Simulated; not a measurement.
# BeRb2S6, r2SCAN: a self-consistent calculation at fixed positions

Program: an electronic-structure code (development build), plane waves with its own PAW datasets. The cell is a known structure type with other elements put in, at an estimated volume. It was generated, and needn't be a real material.

## Input

Lengths are in Å, energies in eV and positions fractional. Keys for the starting density, mixing and convergence are left out.

```yaml
crystal:
  lattice:
    - [0.0, 4.682455, 4.682455]
    - [4.682455, 0.0, 4.682455]
    - [4.682455, 4.682455, 0.0]
  atoms:
    - { symbol: Be, position: [0.0, 0.0, 0.0] }
    - { symbol: Rb, position: [0.25, 0.25, 0.25] }
    - { symbol: Rb, position: [0.75, 0.75, 0.75] }
    - { symbol: S, position: [0.798, 0.202, 0.202] }
    - { symbol: S, position: [0.202, 0.798, 0.202] }
    - { symbol: S, position: [0.202, 0.798, 0.798] }
    - { symbol: S, position: [0.798, 0.202, 0.798] }
    - { symbol: S, position: [0.202, 0.202, 0.798] }
    - { symbol: S, position: [0.798, 0.798, 0.202] }
kpoints:
  mp_grid: { grid: [4, 4, 4], shift: [0.0, 0.0, 0.0] }
magnetization:
  spin_polarized: false
scf:
  occupations: { method: fermi_dirac }
  lower_state_search: "off"
hamiltonian:
  pseudopotentials: { kind: paw }
  xc: r2scan
basis:
  ecutwfc: 500
```

## Result

- Free energy: -12080.8871 eV per cell, -1342.3208 eV per atom (its zero depends on the PAW datasets)
- Energy extrapolated to zero smearing: -12080.7563 eV per cell
- Valence electrons: 56
- k-points at the start of the run: 8
- Spin: not polarised

Electrons near each atom are the smooth valence density's integral over a sphere (radii in Å: Be 1.31, Rb 1.40, S 1.32). The spheres may overlap, only waves up to 11 Å⁻¹ are summed, and the values aren't ionic charges.

| Atom | Electrons |
|---|---|
| Be 1 | 4.82 |
| Rb 2 | 7.51 |
| Rb 3 | 7.51 |
| S 4 | 5.24 |
| S 5 | 5.24 |
| S 6 | 5.24 |
| S 7 | 5.24 |
| S 8 | 5.24 |
| S 9 | 5.24 |

Long-wave Fourier components of the smooth valence density, as its integral over the cell times exp(-iG·r), in electrons:

| h k l | d, Å | Re | Im |
|---|---|---|---|
| 0 0 1 | 5.407 | 9.64 | 0.00 |
| 0 1 0 | 5.407 | 9.64 | 0.00 |
| 1 0 0 | 5.407 | 9.64 | 0.00 |
| 1 1 1 | 5.407 | 9.64 | 0.00 |
| 0 1 1 | 4.683 | -1.25 | 0.00 |
| 1 0 1 | 4.683 | -1.25 | 0.00 |
| 1 1 0 | 4.683 | -1.25 | 0.00 |
| 1 2 1 | 3.311 | 6.35 | 0.00 |
| 2 1 1 | 3.311 | 6.35 | 0.00 |
| 0 1 -1 | 3.311 | 6.35 | 0.00 |
| 1 0 -1 | 3.311 | 6.35 | 0.00 |
| 1 1 2 | 3.311 | 6.35 | 0.00 |
| 1 -1 0 | 3.311 | 6.35 | 0.00 |
| 0 1 2 | 2.824 | -0.29 | 0.00 |

This state isn't known to be the ground state.
